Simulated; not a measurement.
# B2RhAl4C3, a composed functional: a self-consistent calculation at fixed positions

Program: an electronic-structure code (development build), plane waves with its own PAW datasets. The cell is a stack of two films. It was generated, and needn't be a real material.

## Input

Lengths are in Å, energies in eV and positions fractional. Keys for the starting density, mixing and convergence are left out.

```yaml
crystal:
  lattice:
    - [3.334786, -0.01372, 0.050279]
    - [-0.848881, 2.994347, 0.029202]
    - [0.175899, 0.166442, 11.627347]
  atoms:
    - { symbol: B, position: [0.305722, 0.275044, 0.189759] }
    - { symbol: B, position: [0.376771, 0.715824, 0.104543] }
    - { symbol: Rh, position: [0.884156, 0.236567, 0.038155] }
    - { symbol: Al, position: [0.889421, 0.513951, 0.37378] }
    - { symbol: C, position: [0.887489, 0.493944, 0.540128] }
    - { symbol: Al, position: [0.631055, 0.843373, 0.586013] }
    - { symbol: Al, position: [0.522844, 0.849985, 0.92514] }
    - { symbol: C, position: [0.556274, 0.843429, 0.763936] }
    - { symbol: C, position: [0.582344, 0.880117, 0.289878] }
    - { symbol: Al, position: [0.865612, 0.549359, 0.724284] }
kpoints:
  mp_grid: { grid: [6, 6, 2], shift: [0.0, 0.5, 0.5] }
magnetization:
  spin_polarized: false
scf:
  occupations: { method: fermi_dirac }
  lower_state_search: "off"
hamiltonian:
  pseudopotentials: { kind: paw }
  xc: { exchange: r2scan, correlation: pbe }
basis:
  ecutwfc: 500
```

## Result

- Free energy: -9635.6294 eV per cell, -963.5629 eV per atom (its zero depends on the PAW datasets)
- Energy extrapolated to zero smearing: -9635.5844 eV per cell
- Valence electrons: 47
- k-points at the start of the run: 36
- Spin: not polarised

Electrons near each atom are the smooth valence density's integral over a sphere (radii in Å: B 1.15, Rh 1.40, Al 1.40, C 1.06). The spheres may overlap, only waves up to 11 Å⁻¹ are summed, and the values aren't ionic charges.

| Atom | Electrons |
|---|---|
| B 1 | 2.74 |
| B 2 | 3.19 |
| Rh 3 | 16.85 |
| Al 4 | 2.46 |
| C 5 | 4.19 |
| Al 6 | 3.48 |
| Al 7 | 3.37 |
| C 8 | 4.24 |
| C 9 | 3.58 |
| Al 10 | 3.39 |

Long-wave Fourier components of the smooth valence density, as its integral over the cell times exp(-iG·r), in electrons:

| h k l | d, Å | Re | Im |
|---|---|---|---|
| 0 0 1 | 11.620 | 12.6 | -3.79 |
| 0 0 2 | 5.810 | 8.88 | -9.14 |
| 0 0 3 | 3.873 | 7.66 | -7.59 |
| 1 0 0 | 3.203 | 3.97 | 10.8 |
| 1 0 1 | 3.117 | 4.05 | 2.12 |
| 1 0 -1 | 3.059 | 5.53 | 4.64 |
| 0 1 0 | 2.990 | 0.59 | -5.89 |
| 0 1 1 | 2.916 | -0.64 | -10.4 |
| 0 0 4 | 2.905 | 9.58 | -12.7 |
| 0 1 -1 | 2.876 | 6.81 | -9.20 |
| 1 0 2 | 2.850 | 13.6 | 1.60 |
| 1 0 -2 | 2.762 | 9.87 | 10.4 |
| 0 1 2 | 2.690 | -8.43 | -8.72 |
| 0 1 -2 | 2.628 | 1.79 | -12.4 |

This state isn't known to be the ground state.
